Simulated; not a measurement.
# PtRb2Cl6, PBE: a self-consistent calculation at fixed positions

Program: an electronic-structure code (development build), plane waves with its own PAW datasets. The cell is strained, with displaced atoms. It was generated, and needn't be a real material.

## Input

Lengths are in Å, energies in eV and positions fractional. Keys for the starting density, mixing and convergence are left out.

```yaml
crystal:
  lattice:
    - [-0.046649, 5.013931, 4.994319]
    - [4.99697, -0.076395, 5.024065]
    - [4.930339, 4.977046, -0.009764]
  atoms:
    - { symbol: Pt, position: [0.009412, 0.006394, 0.982035] }
    - { symbol: Rb, position: [0.242764, 0.244638, 0.23772] }
    - { symbol: Rb, position: [0.746235, 0.746524, 0.762501] }
    - { symbol: Cl, position: [0.768627, 0.229191, 0.230113] }
    - { symbol: Cl, position: [0.226957, 0.758526, 0.242209] }
    - { symbol: Cl, position: [0.229597, 0.752605, 0.773104] }
    - { symbol: Cl, position: [0.759353, 0.232191, 0.770286] }
    - { symbol: Cl, position: [0.23169, 0.235983, 0.759172] }
    - { symbol: Cl, position: [0.764611, 0.773449, 0.225596] }
kpoints:
  mp_grid: { grid: [3, 3, 3], shift: [0.5, 0.5, 0.5] }
magnetization:
  spin_polarized: false
scf:
  occupations: { method: fermi_dirac }
  lower_state_search: "off"
hamiltonian:
  pseudopotentials: { kind: paw }
  xc: pbe
basis:
  ecutwfc: 420
```

## Result

- Free energy: -25545.7124 eV per cell, -2838.4125 eV per atom (its zero depends on the PAW datasets)
- Energy extrapolated to zero smearing: -25545.7123 eV per cell
- Valence electrons: 78
- k-points at the start of the run: 14
- Spin: not polarised

Electrons near each atom are the smooth valence density's integral over a sphere (radii in Å: Pt 1.40, Rb 1.40, Cl 1.28). The spheres may overlap, only waves up to 11 Å⁻¹ are summed, and the values aren't ionic charges.

| Atom | Electrons |
|---|---|
| Pt 1 | 17.12 |
| Rb 2 | 7.44 |
| Rb 3 | 7.44 |
| Cl 4 | 6.22 |
| Cl 5 | 6.19 |
| Cl 6 | 6.24 |
| Cl 7 | 6.23 |
| Cl 8 | 6.27 |
| Cl 9 | 6.20 |

Long-wave Fourier components of the smooth valence density, as its integral over the cell times exp(-iG·r), in electrons:

| h k l | d, Å | Re | Im |
|---|---|---|---|
| 0 1 0 | 5.853 | 18.7 | -0.54 |
| 1 0 0 | 5.807 | 19.3 | -0.80 |
| 0 0 1 | 5.750 | 20.1 | 1.67 |
| 1 1 1 | 5.736 | 17.6 | 0.27 |
| 1 0 1 | 5.033 | 12.8 | 0.91 |
| 1 1 0 | 5.014 | 12.7 | -0.60 |
| 0 1 1 | 4.986 | 12.8 | 0.30 |
| 1 -1 0 | 3.583 | 13.9 | 0.51 |
| 0 1 -1 | 3.566 | 13.7 | -0.96 |
| 1 2 1 | 3.542 | 13.8 | 0.15 |
| 2 1 1 | 3.538 | 13.8 | -0.10 |
| 1 0 -1 | 3.529 | 13.7 | -0.88 |
| 1 1 2 | 3.503 | 13.5 | 2.48 |
| 1 -1 1 | 3.058 | 10.9 | 1.13 |

This state isn't known to be the ground state.
